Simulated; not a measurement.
# Br2O5Sr3Ni2, PBE: a self-consistent calculation at fixed positions

Program: an electronic-structure code (development build), plane waves with its own PAW datasets. The cell is a known structure type with other elements put in, then strained and with its atoms displaced. It was generated, and needn't be a real material.

## Input

Lengths are in Å, energies in eV and positions fractional. Keys for the starting density, mixing and convergence are left out.

```yaml
crystal:
  lattice:
    - [0.012884, 3.971628, 0.019346]
    - [3.877144, 0.012884, 0.000381]
    - [1.943844, 1.932921, -12.41643]
  atoms:
    - { symbol: Br, position: [0.289802, 0.255305, 0.41132] }
    - { symbol: Br, position: [0.748452, 0.698555, 0.574961] }
    - { symbol: O, position: [0.533131, 0.537632, 0.99778] }
    - { symbol: Sr, position: [0.994746, 0.047729, 0.986397] }
    - { symbol: Sr, position: [0.13109, 0.108887, 0.689509] }
    - { symbol: Sr, position: [0.828805, 0.781232, 0.327799] }
    - { symbol: Ni, position: [0.427384, 0.447031, 0.147225] }
    - { symbol: Ni, position: [0.519286, 0.567972, 0.847516] }
    - { symbol: O, position: [0.054888, 0.638944, 0.809679] }
    - { symbol: O, position: [0.578537, 0.085403, 0.812185] }
    - { symbol: O, position: [0.969908, 0.407105, 0.185612] }
    - { symbol: O, position: [0.405636, 0.873115, 0.177487] }
kpoints:
  mp_grid: { grid: [5, 5, 2], shift: [0.5, 0.5, 0.0] }
magnetization:
  spin_polarized: false
scf:
  occupations: { method: fermi_dirac }
  lower_state_search: "off"
hamiltonian:
  pseudopotentials: { kind: paw }
  xc: pbe
basis:
  ecutwfc: 420
```

## Result

- Free energy: -30723.0004 eV per cell, -2560.2500 eV per atom (its zero depends on the PAW datasets)
- Energy extrapolated to zero smearing: -30722.9356 eV per cell
- Valence electrons: 110
- k-points at the start of the run: 26
- Spin: not polarised

Electrons near each atom are the smooth valence density's integral over a sphere (radii in Å: Br 1.40, O 0.95, Sr 1.40, Ni 1.38). The spheres may overlap, only waves up to 11 Å⁻¹ are summed, and the values aren't ionic charges.

| Atom | Electrons |
|---|---|
| Br 1 | 6.23 |
| Br 2 | 6.20 |
| O 3 | 5.64 |
| Sr 4 | 7.97 |
| Sr 5 | 8.23 |
| Sr 6 | 8.12 |
| Ni 7 | 18.44 |
| Ni 8 | 17.96 |
| O 9 | 5.62 |
| O 10 | 5.61 |
| O 11 | 5.58 |
| O 12 | 5.61 |

Long-wave Fourier components of the smooth valence density, as its integral over the cell times exp(-iG·r), in electrons:

| h k l | d, Å | Re | Im |
|---|---|---|---|
| 0 0 1 | 12.426 | 25.9 | 1.40 |
| 0 0 2 | 6.213 | -16.7 | 2.06 |
| 0 0 3 | 4.142 | -25.2 | -2.99 |
| 1 0 0 | 3.928 | -20.1 | -3.68 |
| 1 0 1 | 3.916 | -21.6 | -3.06 |
| 0 1 0 | 3.831 | -21.9 | 4.75 |
| 0 1 1 | 3.831 | -20.6 | 4.67 |
| 1 0 -1 | 3.595 | -12.8 | -3.47 |
| 1 0 2 | 3.568 | -7.18 | 2.15 |
| 0 1 -1 | 3.512 | -11.3 | -4.89 |
| 0 1 2 | 3.511 | -6.43 | -1.15 |
| 1 0 -2 | 3.117 | 13.0 | 5.04 |
| 0 0 4 | 3.107 | -18.4 | 0.11 |
| 1 0 3 | 3.088 | 18.8 | 8.33 |

This state isn't known to be the ground state.
